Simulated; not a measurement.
# Cs2O4Cu6, PBE +U: a self-consistent calculation at fixed positions

Program: an electronic-structure code (development build), plane waves with its own PAW datasets. The cell matches entry 1534985 of the Crystallography Open Database, at 0.974 times its volume per atom.

## Input

Lengths are in Å, energies in eV and positions fractional. Keys for the starting density, mixing and convergence are left out.

```yaml
crystal:
  lattice:
    - [2.60225606, 4.50723638, 0.0]
    - [7.80676819, -4.50723638, 0.0]
    - [0.0, 0.0, 5.39484857]
  atoms:
    - { symbol: Cs, position: [0.0, 0.0, 0.5] }
    - { symbol: Cs, position: [0.5, 0.5, 0.5] }
    - { symbol: O, position: [0.0, 0.3333, 0.19] }
    - { symbol: O, position: [0.5, 0.8333, 0.19] }
    - { symbol: O, position: [0.0, 0.6667, 0.81] }
    - { symbol: O, position: [0.5, 0.1667, 0.81] }
    - { symbol: Cu, position: [0.0, 0.5, 0.0] }
    - { symbol: Cu, position: [0.5, 0.0, 0.0] }
    - { symbol: Cu, position: [0.25, 0.25, 0.0] }
    - { symbol: Cu, position: [0.75, 0.75, 0.0] }
    - { symbol: Cu, position: [0.25, 0.75, 0.0] }
    - { symbol: Cu, position: [0.75, 0.25, 0.0] }
kpoints:
  mp_grid: { grid: [4, 2, 4], shift: [0.0, 0.5, 0.5] }
magnetization:
  spin_polarized: true
scf:
  occupations: { method: fermi_dirac }
hamiltonian:
  pseudopotentials: { kind: paw }
  xc: pbe
  hubbard:
    projectors: all-electron-ortho-atomic
    sites: [{ species: Cu, l: d, u_eff: 2.46 }]
basis:
  ecutwfc: 420
```

## Result

- Free energy: -53358.9742 eV per cell, -4446.5812 eV per atom (its zero depends on the PAW datasets)
- Energy extrapolated to zero smearing: -53358.9742 eV per cell
- Valence electrons: 156
- k-points at the start of the run: 12
- Spin: collinear, with every site's spin moment under 0.01 μB

Electrons near each atom are the smooth valence density's integral over a sphere (radii in Å: Cs 1.40, O 0.95, Cu 1.40). The spheres may overlap, only waves up to 11 Å⁻¹ are summed, and the values aren't ionic charges.

| Atom | Electrons |
|---|---|
| Cs 1 | 6.68 |
| Cs 2 | 6.68 |
| O 3 | 5.72 |
| O 4 | 5.72 |
| O 5 | 5.72 |
| O 6 | 5.72 |
| Cu 7 | 19.30 |
| Cu 8 | 19.30 |
| Cu 9 | 19.30 |
| Cu 10 | 19.30 |
| Cu 11 | 19.30 |
| Cu 12 | 19.30 |

Long-wave Fourier components of the smooth valence density, as its integral over the cell times exp(-iG·r), in electrons:

| h k l | d, Å | Re | Im |
|---|---|---|---|
| 0 0 1 | 5.395 | 99.6 | 0.00 |
| 0 2 0 | 4.507 | -33.4 | 0.00 |
| 1 1 0 | 4.507 | -33.4 | 0.00 |
| 1 -1 0 | 4.507 | -33.4 | 0.00 |
| 0 2 1 | 3.459 | -26.4 | 0.00 |
| 0 2 -1 | 3.459 | -57.5 | 0.00 |
| 1 1 1 | 3.459 | -57.5 | 0.00 |
| 1 1 -1 | 3.459 | -26.4 | 0.00 |
| 1 -1 1 | 3.459 | -26.4 | 0.00 |
| 1 -1 -1 | 3.459 | -57.5 | 0.00 |
| 0 0 2 | 2.697 | 75.5 | 0.00 |
| 1 3 0 | 2.602 | -6.98 | 0.00 |
| 1 -3 0 | 2.602 | -6.98 | 0.00 |
| 2 0 0 | 2.602 | -6.98 | 0.00 |

This state isn't known to be the ground state.
